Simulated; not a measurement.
# O6B4, PBE: a self-consistent calculation at fixed positions

Program: an electronic-structure code (development build), plane waves with its own PAW datasets. The cell matches entry 2105403 of the Crystallography Open Database, at 0.974 times its volume per atom.

## Input

Lengths are in Å, energies in eV and positions fractional. Keys for the starting density, mixing and convergence are left out.

```yaml
crystal:
  lattice:
    - [2.285996, 3.866818, 0.0]
    - [2.285996, -3.866818, 0.0]
    - [0.0, 0.0, -4.092295]
  atoms:
    - { symbol: O, position: [0.2475, 0.2475, 0.5] }
    - { symbol: O, position: [0.7525, 0.7525, 0.0] }
    - { symbol: O, position: [0.6609, 0.0787, 0.4198] }
    - { symbol: O, position: [0.3391, 0.9213, 0.9198] }
    - { symbol: O, position: [0.9213, 0.3391, 0.9198] }
    - { symbol: O, position: [0.0787, 0.6609, 0.4198] }
    - { symbol: B, position: [0.3252, 0.996, 0.5665] }
    - { symbol: B, position: [0.6748, 0.004, 0.0665] }
    - { symbol: B, position: [0.004, 0.6748, 0.0665] }
    - { symbol: B, position: [0.996, 0.3252, 0.5665] }
kpoints:
  mp_grid: { grid: [5, 5, 5], shift: [0.0, 0.0, 0.5] }
magnetization:
  spin_polarized: false
scf:
  occupations: { method: fermi_dirac }
  lower_state_search: "off"
hamiltonian:
  pseudopotentials: { kind: paw }
  xc: pbe
basis:
  ecutwfc: 420
```

## Result

- Free energy: -4036.6532 eV per cell, -403.6653 eV per atom (its zero depends on the PAW datasets)
- Energy extrapolated to zero smearing: -4036.6532 eV per cell
- Valence electrons: 48
- k-points at the start of the run: 27
- Spin: not polarised

Electrons near each atom are the smooth valence density's integral over a sphere (radii in Å: O 0.95, B 1.15). The spheres may overlap, only waves up to 11 Å⁻¹ are summed, and the values aren't ionic charges.

| Atom | Electrons |
|---|---|
| O 1 | 6.12 |
| O 2 | 6.12 |
| O 3 | 6.09 |
| O 4 | 6.09 |
| O 5 | 6.09 |
| O 6 | 6.09 |
| B 7 | 5.24 |
| B 8 | 5.24 |
| B 9 | 5.24 |
| B 10 | 5.24 |

Long-wave Fourier components of the smooth valence density, as its integral over the cell times exp(-iG·r), in electrons:

| h k l | d, Å | Re | Im |
|---|---|---|---|
| 0 1 0 | 3.936 | 5.42 | 0.00 |
| 1 0 0 | 3.936 | 5.42 | 0.00 |
| 1 -1 0 | 3.867 | -10.2 | 0.00 |
| 0 1 1 | 2.837 | 2.30 | 7.54 |
| 0 1 -1 | 2.837 | -2.30 | 7.54 |
| 1 0 1 | 2.837 | 2.30 | 7.54 |
| 1 0 -1 | 2.837 | -2.30 | 7.54 |
| 1 1 0 | 2.286 | -9.43 | 0.00 |
| 1 -2 0 | 2.245 | -8.04 | 0.00 |
| 2 -1 0 | 2.245 | -8.04 | 0.00 |
| 0 0 2 | 2.046 | 14.7 | 9.27 |
| 1 1 1 | 1.996 | 6.77 | -8.94 |
| 1 1 -1 | 1.996 | -6.77 | -8.94 |
| 1 -2 1 | 1.969 | 3.60 | -10.1 |

This state isn't known to be the ground state.
